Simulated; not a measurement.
# RuTiB2O6, LC-ωPBE: a self-consistent calculation at fixed positions

Program: an electronic-structure code (development build), plane waves with its own PAW datasets. The cell is a known structure type with other elements put in, at an estimated volume. It was generated, and needn't be a real material.

## Input

Lengths are in Å, energies in eV and positions fractional. Keys for the starting density, mixing and convergence are left out.

```yaml
crystal:
  lattice:
    - [2.326871, 4.030258, 0.0]
    - [-2.326871, 4.030258, 0.0]
    - [-2.326871, 1.343416, 5.062498]
  atoms:
    - { symbol: Ru, position: [0.0, 0.0, 0.0] }
    - { symbol: Ti, position: [0.5, 0.0, 0.5] }
    - { symbol: B, position: [0.7658, 0.4684, 0.2974] }
    - { symbol: B, position: [0.2342, 0.5316, 0.7026] }
    - { symbol: O, position: [0.0767, 0.2869, 0.2905] }
    - { symbol: O, position: [0.6364, 0.7862, 0.2905] }
    - { symbol: O, position: [0.5774, 0.3459, 0.2905] }
    - { symbol: O, position: [0.9233, 0.7131, 0.7095] }
    - { symbol: O, position: [0.3636, 0.2138, 0.7095] }
    - { symbol: O, position: [0.4226, 0.6541, 0.7095] }
kpoints:
  mp_grid: { grid: [3, 3, 2], shift: [0, 0, 0] }
magnetization:
  spin_polarized: false
scf:
  occupations: { method: fermi_dirac }
hamiltonian:
  pseudopotentials: { kind: paw }
  xc: lc_wpbe
basis:
  ecutwfc: 420
```

## Result

The hybrid ran on the mesh above. Its free energy and density were then corrected to a 5×5×4 mesh, by adding the change that a PBE run showed between the two meshes.

- Free energy: -12097.9426 eV per cell, -1209.7943 eV per atom (its zero depends on the PAW datasets)
- Valence electrons: 70
- k-points at the start of the run: 10
- Spin: not polarised

Electrons near each atom are the smooth valence density's integral over a sphere (radii in Å: Ru 1.40, Ti 1.40, B 1.15, O 0.95). The spheres may overlap, only waves up to 11 Å⁻¹ are summed, and the values aren't ionic charges.

| Atom | Electrons |
|---|---|
| Ru 1 | 14.11 |
| Ti 2 | 14.02 |
| B 3 | 6.88 |
| B 4 | 6.88 |
| O 5 | 6.11 |
| O 6 | 6.11 |
| O 7 | 6.11 |
| O 8 | 6.11 |
| O 9 | 6.11 |
| O 10 | 6.11 |

Long-wave Fourier components of the smooth valence density, as its integral over the cell times exp(-iG·r), in electrons:

| h k l | d, Å | Re | Im |
|---|---|---|---|
| 0 0 1 | 5.062 | -6.19 | 0.00 |
| 0 1 1 | 3.895 | -3.46 | 0.00 |
| 1 0 0 | 3.895 | -3.46 | 0.00 |
| 1 1 0 | 3.895 | -3.45 | 0.00 |
| 0 1 0 | 3.560 | 10.2 | 0.00 |
| 1 0 -1 | 3.560 | 10.2 | 0.00 |
| 1 1 1 | 3.560 | 10.2 | 0.00 |
| 0 1 2 | 2.764 | 25.2 | 0.00 |
| 1 0 1 | 2.764 | 25.1 | 0.00 |
| 1 1 -1 | 2.764 | 25.1 | 0.00 |
| 0 0 2 | 2.531 | -8.40 | 0.00 |
| 0 1 -1 | 2.426 | 9.87 | 0.00 |
| 1 0 -2 | 2.426 | 9.87 | 0.00 |
| 1 1 2 | 2.426 | 9.88 | 0.00 |

This state isn't known to be the ground state.
